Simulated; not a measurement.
# B2Al6Dy2, PBE: a self-consistent calculation at fixed positions

Program: an electronic-structure code (development build), plane waves with its own PAW datasets. The cell is a known structure type with other elements put in, at an estimated volume. It was generated, and needn't be a real material.

## Input

Lengths are in Å, energies in eV and positions fractional. Keys for the starting density, mixing and convergence are left out.

```yaml
crystal:
  lattice:
    - [4.2296079, 0.0, 0.0]
    - [0.0, 4.2296079, 0.0]
    - [0.0, 0.0, 8.45921579]
  atoms:
    - { symbol: B, position: [0.5, 0.5, 0.25] }
    - { symbol: B, position: [0.5, 0.5, 0.75] }
    - { symbol: Al, position: [0.0, 0.5, 0.25] }
    - { symbol: Al, position: [0.0, 0.5, 0.75] }
    - { symbol: Al, position: [0.5, 0.0, 0.25] }
    - { symbol: Al, position: [0.5, 0.0, 0.75] }
    - { symbol: Al, position: [0.5, 0.5, 0.0] }
    - { symbol: Al, position: [0.5, 0.5, 0.5] }
    - { symbol: Dy, position: [0.0, 0.0, 0.0], spin: 5.0 }
    - { symbol: Dy, position: [0.0, 0.0, 0.5], spin: -5.0 }
kpoints:
  mp_grid: { grid: [4, 4, 2], shift: [0.5, 0.5, 0.5] }
magnetization:
  spin_polarized: true
scf:
  occupations: { method: fermi_dirac, width: 0.0103 }
hamiltonian:
  pseudopotentials: { kind: paw }
  xc: pbe
basis:
  ecutwfc: 420
```

## Result

- Free energy: -24745.5874 eV per cell, -2474.5587 eV per atom (its zero depends on the PAW datasets)
- Energy extrapolated to zero smearing: -24745.5861 eV per cell
- Valence electrons: 64
- k-points at the start of the run: 16 (the crystal's symmetry wasn't imposed)
- Spin: collinear
- Total spin moment of the cell: about 0.0 μB

Electrons near each atom are the smooth valence density's integral over a sphere (radii in Å: B 1.15, Al 1.40, Dy 1.40). The spheres may overlap, only waves up to 11 Å⁻¹ are summed, and the values aren't ionic charges. The spin moments are the program's own, from other spheres that don't overlap.

| Atom | Electrons | Spin moment, μB |
|---|---|---|
| B 1 | 3.10 | 0.00 |
| B 2 | 3.10 | 0.00 |
| Al 3 | 2.42 | 0.00 |
| Al 4 | 2.42 | 0.00 |
| Al 5 | 2.42 | 0.00 |
| Al 6 | 2.42 | 0.00 |
| Al 7 | 2.42 | 0.00 |
| Al 8 | 2.42 | 0.00 |
| Dy 9 | 18.05 | 4.76 |
| Dy 10 | 18.05 | -4.76 |

Long-wave Fourier components of the smooth valence density, as its integral over the cell times exp(-iG·r), in electrons:

| h k l | d, Å | Re | Im |
|---|---|---|---|
| 0 1 0 | 4.230 | 24.0 | 0.00 |
| 1 0 0 | 4.230 | 24.0 | 0.00 |
| 0 0 2 | 4.230 | 24.0 | 0.00 |
| 1 1 0 | 2.991 | 26.9 | 0.00 |
| 1 -1 0 | 2.991 | 26.9 | 0.00 |
| 0 1 2 | 2.991 | 26.9 | 0.00 |
| 0 1 -2 | 2.991 | 26.9 | 0.00 |
| 1 0 2 | 2.991 | 26.9 | 0.00 |
| 1 0 -2 | 2.991 | 26.9 | 0.00 |
| 1 1 2 | 2.442 | 19.6 | 0.00 |
| 1 1 -2 | 2.442 | 19.6 | 0.00 |
| 1 -1 2 | 2.442 | 19.6 | 0.00 |
| 1 -1 -2 | 2.442 | 19.6 | 0.00 |
| 0 2 0 | 2.115 | 19.1 | 0.00 |

This state isn't known to be the ground state. An open f shell has many self-consistent states, and a run often ends in a higher one.
